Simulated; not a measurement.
# C4K2Cu2, PBE: a self-consistent calculation at fixed positions

Program: an electronic-structure code (development build), plane waves with its own PAW datasets. The cell is disordered. It was generated, and needn't be a real material.

## Input

Lengths are in Å, energies in eV and positions fractional. Keys for the starting density, mixing and convergence are left out.

```yaml
crystal:
  lattice:
    - [5.529413, -1.271224, 0.793626]
    - [0.619349, 5.705916, -0.754064]
    - [0.337128, -0.782993, 6.065715]
  atoms:
    - { symbol: C, position: [0.13801, 0.473153, 0.629562] }
    - { symbol: C, position: [0.792525, 0.176998, 0.020686] }
    - { symbol: C, position: [0.181307, 0.422266, 0.251125] }
    - { symbol: C, position: [0.423208, 0.023974, 0.293426] }
    - { symbol: K, position: [0.333313, 0.037913, 0.833956] }
    - { symbol: K, position: [0.67301, 0.492376, 0.490941] }
    - { symbol: Cu, position: [0.979886, 0.024184, 0.457805] }
    - { symbol: Cu, position: [0.812727, 0.750222, 0.038605] }
kpoints:
  mp_grid: { grid: [3, 3, 3], shift: [0.5, 0.5, 0.5] }
magnetization:
  spin_polarized: false
scf:
  occupations: { method: fermi_dirac }
  lower_state_search: "off"
hamiltonian:
  pseudopotentials: { kind: paw }
  xc: pbe
basis:
  ecutwfc: 420
```

## Result

- Free energy: -17306.9171 eV per cell, -2163.3646 eV per atom (its zero depends on the PAW datasets)
- Energy extrapolated to zero smearing: -17306.8184 eV per cell
- Valence electrons: 72
- k-points at the start of the run: 14
- Spin: not polarised

Electrons near each atom are the smooth valence density's integral over a sphere (radii in Å: C 1.06, K 1.40, Cu 1.40). The spheres may overlap, only waves up to 11 Å⁻¹ are summed, and the values aren't ionic charges.

| Atom | Electrons |
|---|---|
| C 1 | 3.03 |
| C 2 | 2.99 |
| C 3 | 2.98 |
| C 4 | 3.00 |
| K 5 | 7.82 |
| K 6 | 7.86 |
| Cu 7 | 17.92 |
| Cu 8 | 17.91 |

Long-wave Fourier components of the smooth valence density, as its integral over the cell times exp(-iG·r), in electrons:

| h k l | d, Å | Re | Im |
|---|---|---|---|
| 0 0 1 | 5.821 | -3.42 | -7.60 |
| 0 1 0 | 5.587 | 15.5 | 6.86 |
| 1 0 0 | 5.571 | 18.5 | 14.3 |
| 0 1 -1 | 4.585 | -6.04 | 16.9 |
| 1 0 1 | 4.480 | -0.66 | 3.36 |
| 1 -1 0 | 4.121 | 25.6 | -7.85 |
| 1 -1 1 | 4.000 | -0.32 | -15.0 |
| 1 1 0 | 3.789 | -4.09 | -0.67 |
| 1 0 -1 | 3.685 | -14.7 | 14.2 |
| 0 1 1 | 3.638 | -1.14 | 14.0 |
| 1 1 -1 | 3.209 | -32.3 | 9.90 |
| 1 1 1 | 3.143 | -24.1 | 6.61 |
| 1 -1 -1 | 2.958 | -6.86 | 0.70 |
| 0 0 2 | 2.910 | 25.6 | 3.85 |

This state isn't known to be the ground state.
